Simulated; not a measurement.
# Sn7Lu7Pd14, a composed functional: a self-consistent calculation at fixed positions

Program: an electronic-structure code (development build), plane waves with its own PAW datasets. The cell is a slab in vacuum. It was generated, and needn't be a real material.

## Input

Lengths are in Å, energies in eV and positions fractional. Keys for the starting density, mixing and convergence are left out.

```yaml
crystal:
  lattice:
    - [4.687496, 0.0, 0.0]
    - [2.370193, -4.056539, 0.0]
    - [0.0, 0.0, 43.17688738]
  atoms:
    - { symbol: Sn, position: [0.492179, 0.581138, 0.19686459] }
    - { symbol: Sn, position: [0.866236, 0.848158, 0.28418956] }
    - { symbol: Sn, position: [0.261795, 0.158697, 0.37397096] }
    - { symbol: Sn, position: [0.581031, 0.467712, 0.46430256] }
    - { symbol: Sn, position: [0.897772, 0.866393, 0.55129302] }
    - { symbol: Sn, position: [0.214825, 0.17176, 0.64427394] }
    - { symbol: Sn, position: [0.598816, 0.53958, 0.72540252] }
    - { symbol: Lu, position: [0.218672, 0.161873, 0.24333877] }
    - { symbol: Lu, position: [0.5303, 0.543881, 0.33205148] }
    - { symbol: Lu, position: [0.829331, 0.872937, 0.42654142] }
    - { symbol: Lu, position: [0.219189, 0.198548, 0.50781163] }
    - { symbol: Lu, position: [0.57451, 0.503748, 0.5995033] }
    - { symbol: Lu, position: [0.948381, 0.772013, 0.68691862] }
    - { symbol: Lu, position: [0.301124, 0.147234, 0.77879587] }
    - { symbol: Pd, position: [0.537568, 0.584015, 0.26819028] }
    - { symbol: Pd, position: [0.907278, 0.846883, 0.35392403] }
    - { symbol: Pd, position: [0.172295, 0.229259, 0.44339044] }
    - { symbol: Pd, position: [0.589724, 0.497946, 0.53259802] }
    - { symbol: Pd, position: [0.907461, 0.812289, 0.61881362] }
    - { symbol: Pd, position: [0.24021, 0.144753, 0.70900198] }
    - { symbol: Pd, position: [0.566122, 0.47263, 0.80313542] }
    - { symbol: Pd, position: [0.831112, 0.883741, 0.2159348] }
    - { symbol: Pd, position: [0.241256, 0.202616, 0.30731799] }
    - { symbol: Pd, position: [0.550332, 0.503406, 0.39514272] }
    - { symbol: Pd, position: [0.855041, 0.844285, 0.4868352] }
    - { symbol: Pd, position: [0.223389, 0.178992, 0.58109887] }
    - { symbol: Pd, position: [0.631947, 0.44444, 0.66795259] }
    - { symbol: Pd, position: [0.921357, 0.842496, 0.75197711] }
kpoints:
  mp_grid: { grid: [5, 5, 1], shift: [0.0, 0.5, 0.0] }
magnetization:
  spin_polarized: false
scf:
  occupations: { method: gaussian, width: 0.1086 }
  lower_state_search: "off"
hamiltonian:
  pseudopotentials: { kind: paw }
  xc: { exchange: { rpw86: 0.42, slater: 0.58 }, correlation: pbesol }
efield:
  axis: 3
  dipole_correction: true
basis:
  ecutwfc: 420
```

## Result

- Free energy: -240247.3579 eV per cell, -8580.2628 eV per atom (its zero depends on the PAW datasets)
- Energy extrapolated to zero smearing: -240247.3104 eV per cell
- Valence electrons: 525
- k-points at the start of the run: 13
- Spin: not polarised

Electrons near each atom are the smooth valence density's integral over a sphere (radii in Å: Sn 1.40, Lu 1.40, Pd 1.40). The spheres may overlap, only waves up to 11 Å⁻¹ are summed, and the values aren't ionic charges.

| Atom | Electrons |
|---|---|
| Sn 1 | 12.17 |
| Sn 2 | 12.43 |
| Sn 3 | 12.37 |
| Sn 4 | 12.48 |
| Sn 5 | 12.35 |
| Sn 6 | 12.43 |
| Sn 7 | 12.49 |
| Lu 8 | 23.02 |
| Lu 9 | 23.08 |
| Lu 10 | 23.08 |
| Lu 11 | 23.04 |
| Lu 12 | 23.05 |
| Lu 13 | 23.13 |
| Lu 14 | 22.84 |
| Pd 15 | 17.50 |
| Pd 16 | 17.36 |
| Pd 17 | 17.49 |
| Pd 18 | 17.39 |
| Pd 19 | 17.37 |
| Pd 20 | 17.47 |
| Pd 21 | 17.12 |
| Pd 22 | 17.27 |
| Pd 23 | 17.40 |
| Pd 24 | 17.35 |
| Pd 25 | 17.51 |
| Pd 26 | 17.36 |
| Pd 27 | 17.55 |
| Pd 28 | 17.28 |

Long-wave Fourier components of the smooth valence density, as its integral over the cell times exp(-iG·r), in electrons:

| h k l | d, Å | Re | Im |
|---|---|---|---|
| 0 0 1 | 43.177 | -248 | 2.31 |
| 0 0 2 | 21.588 | -92.6 | -0.01 |
| 0 0 3 | 14.392 | 35.5 | 0.41 |
| 0 0 4 | 10.794 | 64.4 | 1.32 |
| 0 0 5 | 8.635 | 12.2 | -9.32 |
| 0 0 6 | 7.196 | -20.7 | 7.36 |
| 0 0 7 | 6.168 | -30.8 | -0.12 |
| 0 0 8 | 5.397 | -9.52 | 12.6 |
| 0 0 9 | 4.797 | 24.3 | -23.5 |
| 0 0 10 | 4.318 | 37.1 | -6.17 |
| 1 1 0 | 4.070 | -11.2 | -9.20 |
| 0 1 0 | 4.056 | -6.54 | -1.76 |
| 1 1 1 | 4.052 | 6.45 | -3.03 |
| 1 1 -1 | 4.052 | 10.8 | -0.71 |

This state isn't known to be the ground state.
